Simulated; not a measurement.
# Br2Nd2F2, a composed functional: a self-consistent calculation at fixed positions

Program: an electronic-structure code (development build), plane waves with its own PAW datasets. The cell is a known structure type with other elements put in, then strained and with its atoms displaced. It was generated, and needn't be a real material.

## Input

Lengths are in Å, energies in eV and positions fractional. Keys for the starting density, mixing and convergence are left out.

```yaml
crystal:
  lattice:
    - [2.228722, 3.856462, -0.002138]
    - [-2.225142, 3.854395, 0.007915]
    - [-0.017845, -2.564762, 7.374038]
  atoms:
    - { symbol: Br, position: [0.091597, 0.136751, 0.356077] }
    - { symbol: Br, position: [0.872144, 0.910463, 0.643286] }
    - { symbol: Nd, position: [0.22679, 0.238516, 0.729618] }
    - { symbol: Nd, position: [0.780762, 0.743827, 0.270025] }
    - { symbol: F, position: [0.380992, 0.364374, 0.122996] }
    - { symbol: F, position: [0.642867, 0.621954, 0.889496] }
kpoints:
  mp_grid: { grid: [5, 5, 3], shift: [0.0, 0.5, 0.5] }
magnetization:
  spin_polarized: false
scf:
  occupations: { method: fermi_dirac, width: 0.016 }
  lower_state_search: "off"
hamiltonian:
  pseudopotentials: { kind: paw }
  xc: { exchange: { slater: 0.62, pbe: 0.38 }, correlation: lda }
basis:
  ecutwfc: 420
```

## Result

- Free energy: -21576.5197 eV per cell, -3596.0866 eV per atom (its zero depends on the PAW datasets)
- Energy extrapolated to zero smearing: -21576.4927 eV per cell
- Valence electrons: 56
- k-points at the start of the run: 38
- Spin: not polarised

Electrons near each atom are the smooth valence density's integral over a sphere (radii in Å: Br 1.40, Nd 1.40, F 0.96). The spheres may overlap, only waves up to 11 Å⁻¹ are summed, and the values aren't ionic charges.

| Atom | Electrons |
|---|---|
| Br 1 | 6.51 |
| Br 2 | 6.51 |
| Nd 3 | 11.76 |
| Nd 4 | 11.75 |
| F 5 | 6.65 |
| F 6 | 6.65 |

Long-wave Fourier components of the smooth valence density, as its integral over the cell times exp(-iG·r), in electrons:

| h k l | d, Å | Re | Im |
|---|---|---|---|
| 0 0 1 | 7.376 | -0.55 | -0.41 |
| 0 1 0 | 3.801 | -2.04 | -1.25 |
| 1 0 0 | 3.799 | 0.84 | 1.26 |
| 1 1 -1 | 3.797 | -4.30 | -0.29 |
| 0 0 2 | 3.688 | -16.5 | -0.15 |
| 1 0 -1 | 3.647 | -16.4 | 0.46 |
| 1 1 0 | 3.642 | -15.4 | -0.54 |
| 0 1 -1 | 3.635 | -16.2 | -0.99 |
| 0 1 1 | 3.170 | -3.50 | 1.68 |
| 1 1 -2 | 3.161 | -3.54 | 0.14 |
| 1 0 1 | 3.160 | -3.89 | 0.26 |
| 1 0 -2 | 2.913 | 4.01 | -0.52 |
| 1 1 1 | 2.909 | 6.03 | -0.17 |
| 0 1 -2 | 2.900 | 5.74 | 1.74 |

This state isn't known to be the ground state.
